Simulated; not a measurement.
# Nb4, r2SCAN: a self-consistent calculation at fixed positions

Program: an electronic-structure code (development build), plane waves with its own PAW datasets. The cell is disordered. It was generated, and needn't be a real material.

## Input

Lengths are in Å, energies in eV and positions fractional. Keys for the starting density, mixing and convergence are left out.

```yaml
crystal:
  lattice:
    - [4.280864, -0.7761, -0.184928]
    - [-0.380434, 3.778027, -0.601875]
    - [-0.335087, 0.281626, 3.68689]
  atoms:
    - { symbol: Nb, position: [0.114782, 0.70255, 0.082748] }
    - { symbol: Nb, position: [0.104693, 0.209591, 0.534136] }
    - { symbol: Nb, position: [0.619784, 0.572764, 0.370216] }
    - { symbol: Nb, position: [0.625298, 0.133626, 0.845593] }
kpoints:
  mp_grid: { grid: [4, 5, 5], shift: [0.5, 0.5, 0.5] }
magnetization:
  spin_polarized: false
scf:
  occupations: { method: gaussian, width: 0.0942 }
  lower_state_search: "off"
hamiltonian:
  pseudopotentials: { kind: paw }
  xc: r2scan
basis:
  ecutwfc: 500
```

## Result

- Free energy: -18248.9161 eV per cell, -4562.2290 eV per atom (its zero depends on the PAW datasets)
- Energy extrapolated to zero smearing: -18248.9102 eV per cell
- Valence electrons: 52
- k-points at the start of the run: 50
- Spin: not polarised

Electrons near each atom are the smooth valence density's integral over a sphere (radii in Å: Nb 1.40). The spheres may overlap, only waves up to 11 Å⁻¹ are summed, and the values aren't ionic charges.

| Atom | Electrons |
|---|---|
| Nb 1 | 12.19 |
| Nb 2 | 12.29 |
| Nb 3 | 12.30 |
| Nb 4 | 12.23 |

Long-wave Fourier components of the smooth valence density, as its integral over the cell times exp(-iG·r), in electrons:

| h k l | d, Å | Re | Im |
|---|---|---|---|
| 1 0 0 | 4.137 | 1.03 | 1.16 |
| 0 1 0 | 3.681 | -2.32 | -2.66 |
| 0 0 1 | 3.649 | -1.94 | -1.57 |
| 1 -1 0 | 3.236 | -0.76 | -1.92 |
| 1 0 -1 | 3.002 | 1.83 | 1.49 |
| 0 1 -1 | 2.756 | -7.05 | -2.21 |
| 1 0 1 | 2.531 | -1.68 | -1.64 |
| 1 -1 -1 | 2.460 | -11.5 | 0.25 |
| 0 1 1 | 2.454 | 11.2 | 13.0 |
| 1 1 0 | 2.433 | 2.23 | 0.31 |
| 1 -1 1 | 2.385 | -16.7 | -9.20 |
| 1 1 -1 | 2.212 | 6.16 | 15.1 |
| 2 0 0 | 2.068 | 1.74 | -15.6 |
| 2 -1 0 | 2.067 | 1.01 | 1.43 |

This state isn't known to be the ground state.
